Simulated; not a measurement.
# Si2Co2Dy, PBE: a self-consistent calculation at fixed positions

Program: an electronic-structure code (development build), plane waves with its own PAW datasets. The cell matches entry 1541024 of the Crystallography Open Database, at 1.031 times its volume per atom.

## Input

Lengths are in Å, energies in eV and positions fractional. Keys for the starting density, mixing and convergence are left out.

```yaml
crystal:
  lattice:
    - [-1.98823054, 1.98823054, 4.92511376]
    - [1.98823054, -1.98823054, 4.92511376]
    - [1.98823054, 1.98823054, -4.92511376]
  atoms:
    - { symbol: Si, position: [0.38, 0.38, 0.0] }
    - { symbol: Si, position: [0.62, 0.62, 0.0] }
    - { symbol: Co, position: [0.75, 0.25, 0.5] }
    - { symbol: Co, position: [0.25, 0.75, 0.5] }
    - { symbol: Dy, position: [0.0, 0.0, 0.0] }
kpoints:
  mp_grid: { grid: [5, 5, 6], shift: [0.5, 0.5, 0.5] }
magnetization:
  spin_polarized: true
scf:
  occupations: { method: fermi_dirac, width: 0.0504 }
hamiltonian:
  pseudopotentials: { kind: paw }
  xc: pbe
basis:
  ecutwfc: 420
```

## Result

- Free energy: -22132.9472 eV per cell, -4426.5894 eV per atom (its zero depends on the PAW datasets)
- Energy extrapolated to zero smearing: -22132.9128 eV per cell
- Valence electrons: 62
- k-points at the start of the run: 75 (the crystal's symmetry wasn't imposed)
- Spin: collinear
- Total spin moment of the cell: about 4.8 μB

Electrons near each atom are the smooth valence density's integral over a sphere (radii in Å: Si 1.40, Co 1.39, Dy 1.40). The spheres may overlap, only waves up to 11 Å⁻¹ are summed, and the values aren't ionic charges. The spin moments are the program's own, from other spheres that don't overlap.

| Atom | Electrons | Spin moment, μB |
|---|---|---|
| Si 1 | 3.70 | -0.01 |
| Si 2 | 3.70 | -0.01 |
| Co 3 | 16.82 | 0.06 |
| Co 4 | 16.82 | 0.06 |
| Dy 5 | 17.81 | 4.72 |

Long-wave Fourier components of the smooth valence density, as its integral over the cell times exp(-iG·r), in electrons:

| h k l | d, Å | Re | Im |
|---|---|---|---|
| 1 1 -1 | 4.925 | -13.5 | 0.00 |
| 1 0 -1 | 3.687 | 11.8 | 0.00 |
| 0 1 0 | 3.687 | 11.8 | 0.00 |
| 0 1 -1 | 3.687 | 11.8 | 0.00 |
| 1 0 0 | 3.687 | 11.8 | 0.00 |
| 0 0 1 | 2.812 | -10.7 | 0.00 |
| 1 -1 0 | 2.812 | -10.7 | 0.00 |
| 1 2 -2 | 2.532 | 11.7 | 0.00 |
| 2 1 -2 | 2.532 | 11.7 | 0.00 |
| 2 1 -1 | 2.532 | 11.7 | 0.00 |
| 1 2 -1 | 2.532 | 11.7 | 0.00 |
| 2 2 -2 | 2.463 | 32.0 | 0.00 |
| 1 1 -2 | 2.442 | 32.9 | 0.00 |
| 2 0 -1 | 2.442 | 32.9 | 0.00 |

This state isn't known to be the ground state. An open f shell has many self-consistent states, and a run often ends in a higher one.
